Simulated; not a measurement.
# NdCu5, PBE: a self-consistent calculation at fixed positions

Program: an electronic-structure code (development build), plane waves with its own PAW datasets. The cell is a known structure type with other elements put in, at an estimated volume. It was generated, and needn't be a real material.

## Input

Lengths are in Å, energies in eV and positions fractional. Keys for the starting density, mixing and convergence are left out.

```yaml
crystal:
  lattice:
    - [0.0, 3.58400993, 3.58400993]
    - [3.58400993, 0.0, 3.58400993]
    - [3.58400993, 3.58400993, 0.0]
  atoms:
    - { symbol: Nd, position: [0.0, 0.0, 0.0], spin: 3.0 }
    - { symbol: Cu, position: [0.25, 0.25, 0.25], spin: 1.0 }
    - { symbol: Cu, position: [0.625, 0.625, 0.625], spin: 1.0 }
    - { symbol: Cu, position: [0.125, 0.625, 0.625], spin: 1.0 }
    - { symbol: Cu, position: [0.625, 0.625, 0.125], spin: 1.0 }
    - { symbol: Cu, position: [0.625, 0.125, 0.625], spin: 1.0 }
kpoints:
  mp_grid: { grid: [4, 4, 4], shift: [0.0, 0.0, 0.0] }
magnetization:
  spin_polarized: true
scf:
  occupations: { method: gaussian, width: 0.1311 }
hamiltonian:
  pseudopotentials: { kind: paw }
  xc: pbe
basis:
  ecutwfc: 420
```

## Result

- Free energy: -40457.2973 eV per cell, -6742.8829 eV per atom (its zero depends on the PAW datasets)
- Energy extrapolated to zero smearing: -40457.2640 eV per cell
- Valence electrons: 109
- k-points at the start of the run: 36 (the crystal's symmetry wasn't imposed)
- Spin: collinear
- Total spin moment of the cell: about 3.7 μB

Electrons near each atom are the smooth valence density's integral over a sphere (radii in Å: Nd 1.40, Cu 1.40). The spheres may overlap, only waves up to 11 Å⁻¹ are summed, and the values aren't ionic charges. The spin moments are the program's own, from other spheres that don't overlap.

| Atom | Electrons | Spin moment, μB |
|---|---|---|
| Nd 1 | 11.64 | 3.18 |
| Cu 2 | 18.27 | 0.03 |
| Cu 3 | 18.67 | 0.05 |
| Cu 4 | 18.67 | 0.05 |
| Cu 5 | 18.67 | 0.05 |
| Cu 6 | 18.67 | 0.05 |

Long-wave Fourier components of the smooth valence density, as the integral over the cell of the density times exp(-iG·r), in electrons:

| h k l | d, Å | Re | Im |
|---|---|---|---|
| 0 0 1 | 4.138 | -14.1 | 6.76 |
| 0 1 0 | 4.138 | -14.1 | 6.76 |
| 1 0 0 | 4.138 | -14.1 | 6.76 |
| 1 1 1 | 4.138 | -14.1 | -6.76 |
| 0 1 1 | 3.584 | -7.68 | 0.00 |
| 1 0 1 | 3.584 | -7.68 | 0.00 |
| 1 1 0 | 3.584 | -7.68 | 0.00 |
| 0 1 -1 | 2.534 | 18.5 | 0.00 |
| 1 0 -1 | 2.534 | 18.5 | 0.00 |
| 1 1 2 | 2.534 | 18.5 | 0.00 |
| 1 2 1 | 2.534 | 18.5 | 0.00 |
| 1 -1 0 | 2.534 | 18.5 | 0.00 |
| 2 1 1 | 2.534 | 18.5 | 0.00 |
| 0 1 2 | 2.161 | 20.8 | 29.0 |

This state isn't known to be the ground state. An open f shell has many self-consistent states, and a run often ends in a higher one.
